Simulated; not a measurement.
# Ba4Zn2N4, revPBE: a self-consistent calculation at fixed positions

Program: an electronic-structure code (development build), plane waves with its own PAW datasets. The cell is strained, with displaced atoms. It was generated, and needn't be a real material.

## Input

Lengths are in Å, energies in eV and positions fractional. Keys for the starting density, mixing and convergence are left out.

```yaml
crystal:
  lattice:
    - [-1.981639, 1.932768, 6.321862]
    - [3.915918, -0.05664, 0.002951]
    - [-0.113281, 8.026034, -0.129837]
  atoms:
    - { symbol: Ba, position: [0.701858, 0.351371, 0.332308] }
    - { symbol: Ba, position: [0.689503, 0.377722, 0.836119] }
    - { symbol: Ba, position: [0.28262, 0.642858, 0.187687] }
    - { symbol: Ba, position: [0.294262, 0.644728, 0.664687] }
    - { symbol: Zn, position: [0.002607, 0.014925, 0.000917] }
    - { symbol: Zn, position: [0.996112, 0.040409, 0.495002] }
    - { symbol: "N", position: [0.304711, 0.154181, 0.924432] }
    - { symbol: "N", position: [0.282055, 0.144199, 0.430187] }
    - { symbol: "N", position: [0.729686, 0.856677, 0.583655] }
    - { symbol: "N", position: [0.705105, 0.835304, 0.078392] }
kpoints:
  mp_grid: { grid: [3, 5, 3], shift: [0.0, 0.0, 0.0] }
magnetization:
  spin_polarized: false
scf:
  occupations: { method: tetrahedron }
  lower_state_search: "off"
hamiltonian:
  pseudopotentials: { kind: paw }
  xc: revpbe
basis:
  ecutwfc: 420
```

## Result

- Free energy: -32014.5165 eV per cell, -3201.4516 eV per atom (its zero depends on the PAW datasets)
- Valence electrons: 84
- k-points at the start of the run: 23
- Spin: not polarised

Electrons near each atom are the smooth valence density's integral over a sphere (radii in Å: Ba 1.40, Zn 1.40, N 1.02). The spheres may overlap, only waves up to 11 Å⁻¹ are summed, and the values aren't ionic charges.

| Atom | Electrons |
|---|---|
| Ba 1 | 7.48 |
| Ba 2 | 7.53 |
| Ba 3 | 7.48 |
| Ba 4 | 7.47 |
| Zn 5 | 11.76 |
| Zn 6 | 12.36 |
| N 7 | 4.74 |
| N 8 | 4.83 |
| N 9 | 4.86 |
| N 10 | 4.73 |

Long-wave Fourier components of the smooth valence density, as its integral over the cell times exp(-iG·r), in electrons:

| h k l | d, Å | Re | Im |
|---|---|---|---|
| 0 0 1 | 7.720 | -0.87 | -0.73 |
| 1 0 0 | 6.353 | 8.40 | -0.21 |
| 1 0 1 | 5.733 | -1.57 | -0.54 |
| 1 0 -1 | 4.357 | -0.62 | 1.50 |
| 0 0 2 | 3.860 | 17.5 | 0.84 |
| 1 0 2 | 3.789 | 17.0 | -0.32 |
| 0 1 0 | 3.742 | 15.5 | -2.80 |
| 1 -1 0 | 3.740 | 18.4 | 1.97 |
| 1 -1 1 | 3.517 | 1.44 | -1.78 |
| 0 1 1 | 3.441 | -0.43 | 1.07 |
| 0 1 -1 | 3.298 | -0.20 | 1.64 |
| 2 0 1 | 3.268 | 0.49 | -1.34 |
| 1 -1 -1 | 3.233 | 0.01 | -3.32 |
| 2 0 0 | 3.177 | -9.02 | -0.17 |

This state isn't known to be the ground state.
